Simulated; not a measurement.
# F2NaTl, PBE: a self-consistent calculation at fixed positions

Program: an electronic-structure code (development build), plane waves with its own PAW datasets. The cell is a known structure type with other elements put in, then strained and with its atoms displaced. It was generated, and needn't be a real material.

## Input

Lengths are in Å, energies in eV and positions fractional. Keys for the starting density, mixing and convergence are left out.

```yaml
crystal:
  lattice:
    - [1.79041, 3.081352, -0.025037]
    - [-1.791826, 3.082169, -0.017939]
    - [-0.011181, -2.095243, 5.81095]
  atoms:
    - { symbol: F, position: [0.221238, 0.299958, 0.747156] }
    - { symbol: F, position: [0.776526, 0.74587, 0.27523] }
    - { symbol: Na, position: [0.499229, 0.482943, 0.523525] }
    - { symbol: Tl, position: [0.974493, 0.063387, 0.98766] }
kpoints:
  mp_grid: { grid: [6, 6, 3], shift: [0.5, 0.0, 0.0] }
magnetization:
  spin_polarized: false
scf:
  occupations: { method: fermi_dirac }
  lower_state_search: "off"
hamiltonian:
  pseudopotentials: { kind: paw }
  xc: pbe
basis:
  ecutwfc: 420
```

## Result

- Free energy: -14549.8061 eV per cell, -3637.4515 eV per atom (its zero depends on the PAW datasets)
- Energy extrapolated to zero smearing: -14549.8061 eV per cell
- Valence electrons: 36
- k-points at the start of the run: 54
- Spin: not polarised

Electrons near each atom are the smooth valence density's integral over a sphere (radii in Å: F 0.96, Na 1.40, Tl 1.40). The spheres may overlap, only waves up to 11 Å⁻¹ are summed, and the values aren't ionic charges.

| Atom | Electrons |
|---|---|
| F 1 | 6.71 |
| F 2 | 6.67 |
| Na 3 | 8.28 |
| Tl 4 | 11.26 |

Long-wave Fourier components of the smooth valence density, as its integral over the cell times exp(-iG·r), in electrons:

| h k l | d, Å | Re | Im |
|---|---|---|---|
| 0 0 1 | 5.796 | 1.54 | 2.04 |
| 0 1 0 | 3.048 | -2.00 | -3.15 |
| 1 0 0 | 3.043 | 2.22 | 1.11 |
| 1 1 -1 | 3.042 | 1.19 | -3.98 |
| 1 0 -1 | 2.927 | 2.41 | 0.71 |
| 0 1 -1 | 2.921 | 1.88 | -0.63 |
| 0 0 2 | 2.898 | 2.34 | 0.63 |
| 1 1 0 | 2.892 | 2.27 | 0.67 |
| 1 1 -2 | 2.531 | 20.7 | 0.30 |
| 0 1 1 | 2.518 | 21.2 | -4.10 |
| 1 0 1 | 2.510 | 21.1 | -0.14 |
| 1 0 -2 | 2.325 | -0.58 | -1.72 |
| 0 1 -2 | 2.317 | 1.98 | -4.93 |
| 1 1 1 | 2.291 | -0.17 | -0.74 |

This state isn't known to be the ground state.
